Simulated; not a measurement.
# K2Ge2Al2, HSE06: a self-consistent calculation at fixed positions

Program: an electronic-structure code (development build), plane waves with its own PAW datasets. The cell is a known structure type with other elements put in, at an estimated volume. It was generated, and needn't be a real material.

## Input

Lengths are in Å, energies in eV and positions fractional. Keys for the starting density, mixing and convergence are left out.

```yaml
crystal:
  lattice:
    - [4.510308, 0.0, 0.0]
    - [0.0, 4.510308, 0.0]
    - [0.0, 0.0, 8.044682]
  atoms:
    - { symbol: K, position: [0.25, 0.25, 0.618] }
    - { symbol: K, position: [0.75, 0.75, 0.382] }
    - { symbol: Ge, position: [0.25, 0.25, 0.217] }
    - { symbol: Ge, position: [0.75, 0.75, 0.783] }
    - { symbol: Al, position: [0.75, 0.25, 0.0] }
    - { symbol: Al, position: [0.25, 0.75, 0.0] }
kpoints:
  mp_grid: { grid: [3, 3, 1], shift: [0, 0, 0] }
magnetization:
  spin_polarized: false
scf:
  occupations: { method: fermi_dirac }
hamiltonian:
  pseudopotentials: { kind: paw }
  xc: hse06
basis:
  ecutwfc: 420
```

## Result

The hybrid ran on the mesh above. Its free energy and density were then corrected to a 4×4×3 mesh, by adding the change that a PBE run showed between the two meshes.

- Free energy: -12745.3334 eV per cell, -2124.2222 eV per atom (its zero depends on the PAW datasets)
- Valence electrons: 52
- k-points at the start of the run: 3
- Spin: not polarised

Electrons near each atom are the smooth valence density's integral over a sphere (radii in Å: K 1.40, Ge 1.40, Al 1.40). The spheres may overlap, only waves up to 11 Å⁻¹ are summed, and the values aren't ionic charges.

| Atom | Electrons |
|---|---|
| K 1 | 7.86 |
| K 2 | 7.86 |
| Ge 3 | 12.80 |
| Ge 4 | 12.80 |
| Al 5 | 1.74 |
| Al 6 | 1.74 |

Long-wave Fourier components of the smooth valence density, as its integral over the cell times exp(-iG·r), in electrons:

| h k l | d, Å | Re | Im |
|---|---|---|---|
| 0 0 1 | 8.045 | -1.62 | 0.00 |
| 0 0 2 | 4.022 | -17.4 | 0.00 |
| 0 1 1 | 3.934 | -13.5 | 0.00 |
| 0 1 -1 | 3.934 | 13.5 | 0.00 |
| 1 0 1 | 3.934 | -13.5 | 0.00 |
| 1 0 -1 | 3.934 | 13.5 | 0.00 |
| 1 1 0 | 3.189 | -29.6 | 0.00 |
| 1 -1 0 | 3.189 | 29.6 | 0.00 |
| 0 1 2 | 3.002 | -17.8 | 0.00 |
| 0 1 -2 | 3.002 | 17.8 | 0.00 |
| 1 0 2 | 3.002 | -17.8 | 0.00 |
| 1 0 -2 | 3.002 | 17.8 | 0.00 |
| 1 1 1 | 2.965 | 4.32 | 0.00 |
| 1 1 -1 | 2.965 | 4.32 | 0.00 |

This state isn't known to be the ground state.
